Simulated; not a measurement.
# Ti2As2Te2, HSE06: a self-consistent calculation at fixed positions

Program: an electronic-structure code (development build), plane waves with its own PAW datasets. The cell is strained, with displaced atoms. It was generated, and needn't be a real material.

## Input

Lengths are in Å, energies in eV and positions fractional. Keys for the starting density, mixing and convergence are left out.

```yaml
crystal:
  lattice:
    - [0.033397, 5.158219, -0.137261]
    - [3.770335, 0.022733, -0.02191]
    - [1.941093, 2.757754, -6.658453]
  atoms:
    - { symbol: Ti, position: [0.115419, 0.614899, 0.762596] }
    - { symbol: Ti, position: [0.857108, 0.386383, 0.249319] }
    - { symbol: As, position: [0.255107, 0.993221, 0.003412] }
    - { symbol: As, position: [0.739964, 0.080853, 0.999079] }
    - { symbol: Te, position: [0.325595, 0.249402, 0.431043] }
    - { symbol: Te, position: [0.678905, 0.713381, 0.611593] }
kpoints:
  mp_grid: { grid: [3, 3, 2], shift: [0, 0, 0] }
magnetization:
  spin_polarized: false
scf:
  occupations: { method: cold, width: 0.0535 }
hamiltonian:
  pseudopotentials: { kind: paw }
  xc: hse06
basis:
  ecutwfc: 420
```

## Result

The hybrid ran on the mesh above. Its free energy and density were then corrected to a 4×5×3 mesh, by adding the change that a PBE run showed between the two meshes.

- Free energy: -28684.4518 eV per cell, -4780.7420 eV per atom (its zero depends on the PAW datasets)
- Valence electrons: 86
- k-points at the start of the run: 10
- Spin: not polarised

Electrons near each atom are the smooth valence density's integral over a sphere (radii in Å: Ti 1.40, As 1.40, Te 1.40). The spheres may overlap, only waves up to 11 Å⁻¹ are summed, and the values aren't ionic charges.

| Atom | Electrons |
|---|---|
| Ti 1 | 10.83 |
| Ti 2 | 10.73 |
| As 3 | 14.08 |
| As 4 | 14.14 |
| Te 5 | 14.24 |
| Te 6 | 14.18 |

Long-wave Fourier components of the smooth valence density, as its integral over the cell times exp(-iG·r), in electrons:

| h k l | d, Å | Re | Im |
|---|---|---|---|
| 0 0 1 | 6.572 | 4.58 | 2.92 |
| 1 0 1 | 4.884 | 10.3 | 1.11 |
| 1 0 0 | 4.715 | 0.67 | 1.24 |
| 0 1 1 | 3.635 | 0.11 | -4.57 |
| 0 1 0 | 3.613 | 6.07 | -5.22 |
| 1 0 2 | 3.427 | 1.00 | -3.71 |
| 0 0 2 | 3.286 | 14.1 | -1.44 |
| 1 0 -1 | 3.255 | 5.80 | 0.69 |
| 1 1 1 | 3.060 | 8.74 | -2.30 |
| 1 -1 0 | 3.025 | -2.98 | -5.18 |
| 0 1 2 | 2.874 | 43.1 | -7.74 |
| 0 1 -1 | 2.842 | 37.5 | -1.03 |
| 1 1 2 | 2.818 | -11.7 | 1.53 |
| 1 -1 1 | 2.771 | -24.4 | 2.90 |

This state isn't known to be the ground state.
